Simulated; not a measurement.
# Li2S2O6F2, r2SCAN: a self-consistent calculation at fixed positions

Program: an electronic-structure code (development build), plane waves with its own PAW datasets. The cell is a slab in vacuum. It was generated, and needn't be a real material.

## Input

Lengths are in Å, energies in eV and positions fractional. Keys for the starting density, mixing and convergence are left out.

```yaml
crystal:
  lattice:
    - [5.856821, 0.0, 0.0]
    - [0.054131, 5.101698, 0.0]
    - [0.0, 0.0, 22.46863639]
  atoms:
    - { symbol: Li, position: [0.877039, 0.026898, 0.51270401] }
    - { symbol: Li, position: [0.209183, 0.990281, 0.42098274] }
    - { symbol: S, position: [0.376497, 0.695955, 0.540224] }
    - { symbol: S, position: [0.734942, 0.260695, 0.3913155] }
    - { symbol: O, position: [0.29257, 0.782901, 0.6086845] }
    - { symbol: O, position: [0.496356, 0.214898, 0.41483633] }
    - { symbol: O, position: [0.896129, 0.20142, 0.58661819] }
    - { symbol: O, position: [0.572714, 0.787354, 0.52098924] }
    - { symbol: F, position: [0.330771, 0.42836, 0.5401189] }
    - { symbol: F, position: [0.742537, 0.583735, 0.40124703] }
    - { symbol: O, position: [0.178104, 0.818832, 0.50680923] }
    - { symbol: O, position: [0.899686, 0.168785, 0.43293264] }
kpoints:
  mp_grid: { grid: [3, 4, 1], shift: [0.0, 0.0, 0.0] }
magnetization:
  spin_polarized: false
scf:
  occupations: { method: fermi_dirac }
hamiltonian:
  pseudopotentials: { kind: paw }
  xc: r2scan
basis:
  ecutwfc: 500
```

## Result

- Free energy: -7243.4615 eV per cell, -603.6218 eV per atom (its zero depends on the PAW datasets)
- Energy extrapolated to zero smearing: -7243.2641 eV per cell
- Valence electrons: 68
- k-points at the start of the run: 7
- Spin: not polarised

Electrons near each atom are the smooth valence density's integral over a sphere (radii in Å: Li 1.40, S 1.32, O 0.95, F 0.96). The spheres may overlap, only waves up to 11 Å⁻¹ are summed, and the values aren't ionic charges.

| Atom | Electrons |
|---|---|
| Li 1 | 3.31 |
| Li 2 | 2.73 |
| S 3 | 10.79 |
| S 4 | 8.22 |
| O 5 | 5.55 |
| O 6 | 5.88 |
| O 7 | 5.21 |
| O 8 | 6.16 |
| F 9 | 7.00 |
| F 10 | 6.78 |
| O 11 | 5.92 |
| O 12 | 6.06 |

Long-wave Fourier components of the smooth valence density, as its integral over the cell times exp(-iG·r), in electrons:

| h k l | d, Å | Re | Im |
|---|---|---|---|
| 0 0 1 | 22.469 | -60.4 | -3.14 |
| 0 0 2 | 11.234 | 40.6 | 4.25 |
| 0 0 3 | 7.489 | -16.4 | -2.38 |
| 1 0 0 | 5.856 | -5.35 | 0.36 |
| 1 0 1 | 5.667 | 15.4 | 1.58 |
| 1 0 -1 | 5.667 | -5.60 | 0.30 |
| 0 0 4 | 5.617 | -3.82 | -2.06 |
| 1 0 2 | 5.193 | -20.4 | -4.73 |
| 1 0 -2 | 5.193 | 12.9 | -3.64 |
| 0 1 0 | 5.102 | 1.93 | 0.10 |
| 0 1 1 | 4.975 | -9.28 | -0.19 |
| 0 1 -1 | 4.975 | 5.16 | -2.00 |
| 0 1 2 | 4.645 | 14.0 | 3.04 |
| 0 1 -2 | 4.645 | -9.30 | 4.43 |

This state isn't known to be the ground state.
